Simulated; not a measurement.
# Rb2N2O6, a composed functional: a self-consistent calculation at fixed positions

Program: an electronic-structure code (development build), plane waves with its own PAW datasets. The cell is a slab in vacuum. It was generated, and needn't be a real material.

## Input

Lengths are in Å, energies in eV and positions fractional. Keys for the starting density, mixing and convergence are left out.

```yaml
crystal:
  lattice:
    - [4.977024, 0.0, 0.0]
    - [0.007032, -5.13771, 0.0]
    - [0.0, 0.0, 17.051477]
  atoms:
    - { symbol: Rb, position: [0.588122, 0.503994, 0.205821] }
    - { symbol: Rb, position: [0.390407, 0.007569, 0.027965] }
    - { symbol: "N", position: [0.98623, 0.010417, 0.20196] }
    - { symbol: "N", position: [0.005944, 0.48939, 0.031992] }
    - { symbol: O, position: [0.875495, 0.985275, 0.265557] }
    - { symbol: O, position: [0.867204, 0.001788, 0.143549] }
    - { symbol: O, position: [0.137806, 0.512538, 0.094578] }
    - { symbol: O, position: [0.150601, 0.49597, 0.308162] }
    - { symbol: O, position: [0.230487, 0.003162, 0.201673] }
    - { symbol: O, position: [0.755154, 0.483038, 0.028768] }
kpoints:
  mp_grid: { grid: [4, 4, 1], shift: [0.5, 0.0, 0.0] }
magnetization:
  spin_polarized: false
scf:
  occupations: { method: fermi_dirac }
  lower_state_search: "off"
hamiltonian:
  pseudopotentials: { kind: paw }
  xc: { exchange: rpbe, correlation: lyp }
basis:
  ecutwfc: 420
```

## Result

- Free energy: -10728.0420 eV per cell, -1072.8042 eV per atom (its zero depends on the PAW datasets)
- Energy extrapolated to zero smearing: -10727.8291 eV per cell
- Valence electrons: 64
- k-points at the start of the run: 8
- Spin: not polarised

Electrons near each atom are the smooth valence density's integral over a sphere (radii in Å: Rb 1.40, N 1.02, O 0.95). The spheres may overlap, only waves up to 11 Å⁻¹ are summed, and the values aren't ionic charges.

| Atom | Electrons |
|---|---|
| Rb 1 | 7.46 |
| Rb 2 | 7.43 |
| N 3 | 7.39 |
| N 4 | 5.98 |
| O 5 | 6.00 |
| O 6 | 6.23 |
| O 7 | 5.92 |
| O 8 | 5.17 |
| O 9 | 6.06 |
| O 10 | 5.93 |

Long-wave Fourier components of the smooth valence density, as its integral over the cell times exp(-iG·r), in electrons:

| h k l | d, Å | Re | Im |
|---|---|---|---|
| 0 0 1 | 17.052 | 30.6 | -41.9 |
| 0 0 2 | 8.526 | -7.32 | -22.7 |
| 0 0 3 | 5.684 | 1.93 | 1.83 |
| 0 1 0 | 5.138 | -0.28 | -0.67 |
| 1 0 0 | 4.977 | 12.5 | -1.24 |
| 0 1 1 | 4.919 | -1.69 | -4.63 |
| 0 1 -1 | 4.919 | -2.01 | 2.82 |
| 1 0 1 | 4.778 | 1.95 | -9.67 |
| 1 0 -1 | 4.778 | 3.67 | 11.4 |
| 0 1 2 | 4.401 | -9.93 | -4.58 |
| 0 1 -2 | 4.401 | -9.56 | 2.36 |
| 1 0 2 | 4.298 | -3.65 | -3.74 |
| 1 0 -2 | 4.298 | -6.71 | 3.17 |
| 0 0 4 | 4.263 | 13.7 | -4.71 |

This state isn't known to be the ground state.
